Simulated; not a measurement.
# Te4Sr4Na4, PBE: a self-consistent calculation at fixed positions

Program: an electronic-structure code (development build), plane waves with its own PAW datasets. The cell is a known structure type with other elements put in, at an estimated volume. It was generated, and needn't be a real material.

## Input

Lengths are in Å, energies in eV and positions fractional. Keys for the starting density, mixing and convergence are left out.

```yaml
crystal:
  lattice:
    - [8.401725, 0.0, 0.0]
    - [0.0, 5.062136, 0.0]
    - [0.0, 0.0, 9.135311]
  atoms:
    - { symbol: Te, position: [0.2886, 0.25, 0.8934] }
    - { symbol: Te, position: [0.2114, 0.75, 0.3934] }
    - { symbol: Te, position: [0.7886, 0.25, 0.6066] }
    - { symbol: Te, position: [0.7114, 0.75, 0.1066] }
    - { symbol: Sr, position: [0.0133, 0.25, 0.1847] }
    - { symbol: Sr, position: [0.4867, 0.75, 0.6847] }
    - { symbol: Sr, position: [0.5133, 0.25, 0.3153] }
    - { symbol: Sr, position: [0.9867, 0.75, 0.8153] }
    - { symbol: Na, position: [0.147, 0.25, 0.5751] }
    - { symbol: Na, position: [0.353, 0.75, 0.0751] }
    - { symbol: Na, position: [0.647, 0.25, 0.9249] }
    - { symbol: Na, position: [0.853, 0.75, 0.4249] }
kpoints:
  mp_grid: { grid: [2, 4, 2], shift: [0.5, 0.0, 0.0] }
magnetization:
  spin_polarized: false
scf:
  occupations: { method: fermi_dirac }
  lower_state_search: "off"
hamiltonian:
  pseudopotentials: { kind: paw }
  xc: pbe
basis:
  ecutwfc: 420
```

## Result

- Free energy: -48052.3484 eV per cell, -4004.3624 eV per atom (its zero depends on the PAW datasets)
- Energy extrapolated to zero smearing: -48052.1759 eV per cell
- Valence electrons: 140
- k-points at the start of the run: 6
- Spin: not polarised

Electrons near each atom are the smooth valence density's integral over a sphere (radii in Å: Te 1.40, Sr 1.40, Na 1.40). The spheres may overlap, only waves up to 11 Å⁻¹ are summed, and the values aren't ionic charges.

| Atom | Electrons |
|---|---|
| Te 1 | 14.14 |
| Te 2 | 14.14 |
| Te 3 | 14.14 |
| Te 4 | 14.14 |
| Sr 5 | 8.00 |
| Sr 6 | 8.00 |
| Sr 7 | 8.00 |
| Sr 8 | 8.00 |
| Na 9 | 8.35 |
| Na 10 | 8.35 |
| Na 11 | 8.35 |
| Na 12 | 8.35 |

Long-wave Fourier components of the smooth valence density, as its integral over the cell times exp(-iG·r), in electrons:

| h k l | d, Å | Re | Im |
|---|---|---|---|
| 1 0 1 | 6.184 | -15.4 | 0.00 |
| 1 0 -1 | 6.184 | -15.4 | 0.00 |
| 0 0 2 | 4.568 | 11.2 | 0.00 |
| 0 1 1 | 4.428 | 20.3 | 0.00 |
| 0 1 -1 | 4.428 | -20.3 | 0.00 |
| 2 0 0 | 4.201 | -25.7 | 0.00 |
| 1 0 2 | 4.013 | 23.6 | 0.00 |
| 1 0 -2 | 4.013 | -23.6 | 0.00 |
| 1 1 1 | 3.917 | -15.0 | 0.00 |
| 1 1 -1 | 3.917 | -15.0 | 0.00 |
| 1 -1 1 | 3.917 | 15.0 | 0.00 |
| 1 -1 -1 | 3.917 | 15.0 | 0.00 |
| 2 0 1 | 3.817 | -4.12 | 0.00 |
| 2 0 -1 | 3.817 | 4.12 | 0.00 |

This state isn't known to be the ground state.
